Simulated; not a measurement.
# Yb2N4, a composed functional: a self-consistent calculation at fixed positions

Program: an electronic-structure code (development build), plane waves with its own PAW datasets. The cell is a known structure type with other elements put in, then strained and with its atoms displaced. It was generated, and needn't be a real material.

## Input

Lengths are in Å, energies in eV and positions fractional. Keys for the starting density, mixing and convergence are left out.

```yaml
crystal:
  lattice:
    - [-0.018144, 3.552684, 3.553973]
    - [3.547212, -0.045692, 3.58152]
    - [3.54289, 3.575909, -0.04137]
  atoms:
    - { symbol: Yb, position: [0.011924, 0.03524, 0.995591], spin: 1.0 }
    - { symbol: Yb, position: [0.254531, 0.273918, 0.256179], spin: -1.0 }
    - { symbol: "N", position: [0.635501, 0.623021, 0.679509] }
    - { symbol: "N", position: [0.079446, 0.624679, 0.661939] }
    - { symbol: "N", position: [0.569708, 0.64122, 0.12996] }
    - { symbol: "N", position: [0.636161, 0.125846, 0.625544] }
kpoints:
  mp_grid: { grid: [5, 4, 4], shift: [0, 0, 0] }
magnetization:
  spin_polarized: true
scf:
  occupations: { method: gaussian, width: 0.0905 }
hamiltonian:
  pseudopotentials: { kind: paw }
  xc:
    exchange: hjs_pbesol
    correlation: pbesol
    exx: { coeff: 0.325, omega: 0.294 }
basis:
  ecutwfc: 420
```

## Result

- Free energy: -28939.5897 eV per cell, -4823.2649 eV per atom (its zero depends on the PAW datasets)
- Energy extrapolated to zero smearing: -28939.5896 eV per cell
- Valence electrons: 68
- k-points at the start of the run: 42
- Spin: collinear
- Total spin moment of the cell: about 4.0 μB

Electrons near each atom are the smooth valence density's integral over a sphere (radii in Å: Yb 1.40, N 1.02). The spheres may overlap, only waves up to 11 Å⁻¹ are summed, and the values aren't ionic charges. The spin moments are the program's own, from other spheres that don't overlap.

| Atom | Electrons | Spin moment, μB |
|---|---|---|
| Yb 1 | 22.07 | 0.01 |
| Yb 2 | 22.05 | 0.01 |
| N 3 | 4.31 | 0.23 |
| N 4 | 4.30 | 1.39 |
| N 5 | 4.33 | 0.30 |
| N 6 | 4.28 | 1.78 |

Long-wave Fourier components of the smooth valence density, as its integral over the cell times exp(-iG·r), in electrons:

| h k l | d, Å | Re | Im |
|---|---|---|---|
| 0 1 0 | 4.159 | 10.3 | -17.2 |
| 0 0 1 | 4.152 | 14.5 | -11.6 |
| 1 0 0 | 4.117 | 13.0 | -14.7 |
| 1 1 1 | 4.089 | 18.3 | 6.00 |
| 1 1 0 | 3.588 | -0.49 | -2.21 |
| 1 0 1 | 3.587 | -3.12 | 0.56 |
| 0 1 1 | 3.554 | -1.47 | 0.24 |
| 0 1 -1 | 2.561 | 28.9 | -3.57 |
| 1 -1 0 | 2.533 | 29.1 | 4.35 |
| 1 0 -1 | 2.530 | 29.9 | -3.28 |
| 1 2 1 | 2.520 | 26.8 | -10.6 |
| 1 1 2 | 2.517 | 29.1 | -6.64 |
| 2 1 1 | 2.513 | 27.9 | -7.24 |
| 1 -1 1 | 2.175 | 18.3 | -12.9 |

This state isn't known to be the ground state.
